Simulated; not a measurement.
# Ag2S6Ta2, r2SCAN: a self-consistent calculation at fixed positions

Program: an electronic-structure code (development build), plane waves with its own PAW datasets. The cell is strained, with displaced atoms. It was generated, and needn't be a real material.

## Input

Lengths are in Å, energies in eV and positions fractional. Keys for the starting density, mixing and convergence are left out.

```yaml
crystal:
  lattice:
    - [3.394425, -0.001038, -0.000875]
    - [1.699375, -7.065537, 0.003556]
    - [0.002008, 0.004401, -7.783864]
  atoms:
    - { symbol: Ag, position: [0.992188, 0.997014, 0.749028] }
    - { symbol: Ag, position: [0.017121, 0.995294, 0.24191] }
    - { symbol: S, position: [0.86061, 0.211411, 0.01763] }
    - { symbol: S, position: [0.109503, 0.788734, 0.519979] }
    - { symbol: S, position: [0.652286, 0.643185, 0.835629] }
    - { symbol: S, position: [0.324985, 0.346028, 0.341744] }
    - { symbol: Ta, position: [0.259213, 0.475085, 0.009512] }
    - { symbol: Ta, position: [0.712117, 0.542902, 0.512609] }
    - { symbol: S, position: [0.648468, 0.671489, 0.185947] }
    - { symbol: S, position: [0.321796, 0.335026, 0.68179] }
kpoints:
  mp_grid: { grid: [5, 3, 3], shift: [0.5, 0.5, 0.5] }
magnetization:
  spin_polarized: false
scf:
  occupations: { method: fermi_dirac, width: 0.031 }
  lower_state_search: "off"
hamiltonian:
  pseudopotentials: { kind: paw }
  xc: r2scan
basis:
  ecutwfc: 500
```

## Result

- Free energy: -40538.8322 eV per cell, -4053.8832 eV per atom (its zero depends on the PAW datasets)
- Energy extrapolated to zero smearing: -40538.8322 eV per cell
- Valence electrons: 100
- k-points at the start of the run: 23
- Spin: not polarised

Electrons near each atom are the smooth valence density's integral over a sphere (radii in Å: Ag 1.40, S 1.32, Ta 1.40). The spheres may overlap, only waves up to 11 Å⁻¹ are summed, and the values aren't ionic charges.

| Atom | Electrons |
|---|---|
| Ag 1 | 18.04 |
| Ag 2 | 18.03 |
| S 3 | 5.54 |
| S 4 | 5.64 |
| S 5 | 5.52 |
| S 6 | 5.39 |
| Ta 7 | 11.15 |
| Ta 8 | 11.18 |
| S 9 | 5.42 |
| S 10 | 5.38 |

Long-wave Fourier components of the smooth valence density, as its integral over the cell times exp(-iG·r), in electrons:

| h k l | d, Å | Re | Im |
|---|---|---|---|
| 0 0 1 | 7.784 | 0.52 | 0.37 |
| 0 1 0 | 7.065 | 4.33 | 1.95 |
| 0 1 -1 | 5.234 | 0.69 | -5.37 |
| 0 1 1 | 5.229 | 0.44 | -6.41 |
| 0 0 2 | 3.892 | -14.0 | -4.52 |
| 0 2 0 | 3.533 | 30.6 | -0.22 |
| 0 1 -2 | 3.410 | -36.9 | 0.89 |
| 0 1 2 | 3.407 | -35.9 | -1.19 |
| 1 1 0 | 3.301 | 25.9 | -0.15 |
| 1 0 0 | 3.300 | 22.7 | -1.07 |
| 0 2 -1 | 3.218 | 0.90 | -2.43 |
| 0 2 1 | 3.215 | 1.91 | -1.27 |
| 1 1 1 | 3.039 | -0.50 | 5.96 |
| 1 0 1 | 3.039 | -1.07 | -4.82 |

This state isn't known to be the ground state.
